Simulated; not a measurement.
# Ba3Bi3Be3, PBE: a self-consistent calculation at fixed positions

Program: an electronic-structure code (development build), plane waves with its own PAW datasets. The cell is a known structure type with other elements put in, then strained and with its atoms displaced. It was generated, and needn't be a real material.

## Input

Lengths are in Å, energies in eV and positions fractional. Keys for the starting density, mixing and convergence are left out.

```yaml
crystal:
  lattice:
    - [4.151148, 7.04818, 0.051018]
    - [-4.312326, 7.141236, -0.053075]
    - [0.061685, -0.000704, 4.856622]
  atoms:
    - { symbol: Ba, position: [0.427468, 0.585993, 0.002] }
    - { symbol: Ba, position: [0.580606, 0.000945, 0.005718] }
    - { symbol: Ba, position: [0.996496, 0.417059, 0.004018] }
    - { symbol: Bi, position: [0.003682, 0.001699, 0.001983] }
    - { symbol: Be, position: [0.25425, 0.988619, 0.490844] }
    - { symbol: Be, position: [0.008906, 0.751423, 0.51089] }
    - { symbol: Be, position: [0.770305, 0.226849, 0.496677] }
    - { symbol: Bi, position: [0.661995, 0.671415, 0.501532] }
    - { symbol: Bi, position: [0.337533, 0.334967, 0.493968] }
kpoints:
  mp_grid: { grid: [3, 3, 4], shift: [0.5, 0.0, 0.0] }
magnetization:
  spin_polarized: false
scf:
  occupations: { method: fermi_dirac }
  lower_state_search: "off"
hamiltonian:
  pseudopotentials: { kind: paw }
  xc: pbe
basis:
  ecutwfc: 420
```

## Result

- Free energy: -55316.0817 eV per cell, -6146.2313 eV per atom (its zero depends on the PAW datasets)
- Energy extrapolated to zero smearing: -55316.0003 eV per cell
- Valence electrons: 81
- k-points at the start of the run: 19
- Spin: not polarised

Electrons near each atom are the smooth valence density's integral over a sphere (radii in Å: Ba 1.40, Bi 1.40, Be 1.31). The spheres may overlap, only waves up to 11 Å⁻¹ are summed, and the values aren't ionic charges.

| Atom | Electrons |
|---|---|
| Ba 1 | 7.39 |
| Ba 2 | 7.39 |
| Ba 3 | 7.38 |
| Bi 4 | 12.81 |
| Be 5 | 1.19 |
| Be 6 | 1.17 |
| Be 7 | 1.19 |
| Bi 8 | 12.95 |
| Bi 9 | 12.93 |

Long-wave Fourier components of the smooth valence density, as its integral over the cell times exp(-iG·r), in electrons:

| h k l | d, Å | Re | Im |
|---|---|---|---|
| 0 1 0 | 7.338 | -3.78 | 0.34 |
| 1 0 0 | 7.196 | -5.10 | 0.10 |
| 1 1 0 | 7.093 | -3.67 | -1.06 |
| 0 0 1 | 4.856 | 3.55 | -0.95 |
| 1 -1 0 | 4.230 | 24.2 | 8.57 |
| 1 2 0 | 4.168 | 24.5 | 7.49 |
| 0 1 -1 | 4.090 | 16.2 | -0.28 |
| 2 1 0 | 4.089 | 23.9 | -8.43 |
| 1 0 1 | 4.065 | 15.7 | 0.36 |
| 0 1 1 | 4.010 | 15.0 | -0.39 |
| 1 1 1 | 4.007 | 15.6 | -0.90 |
| 1 1 -1 | 4.006 | 15.0 | -1.30 |
| 1 0 -1 | 3.986 | 16.3 | -0.01 |
| 0 2 0 | 3.669 | 8.01 | -0.07 |

This state isn't known to be the ground state.
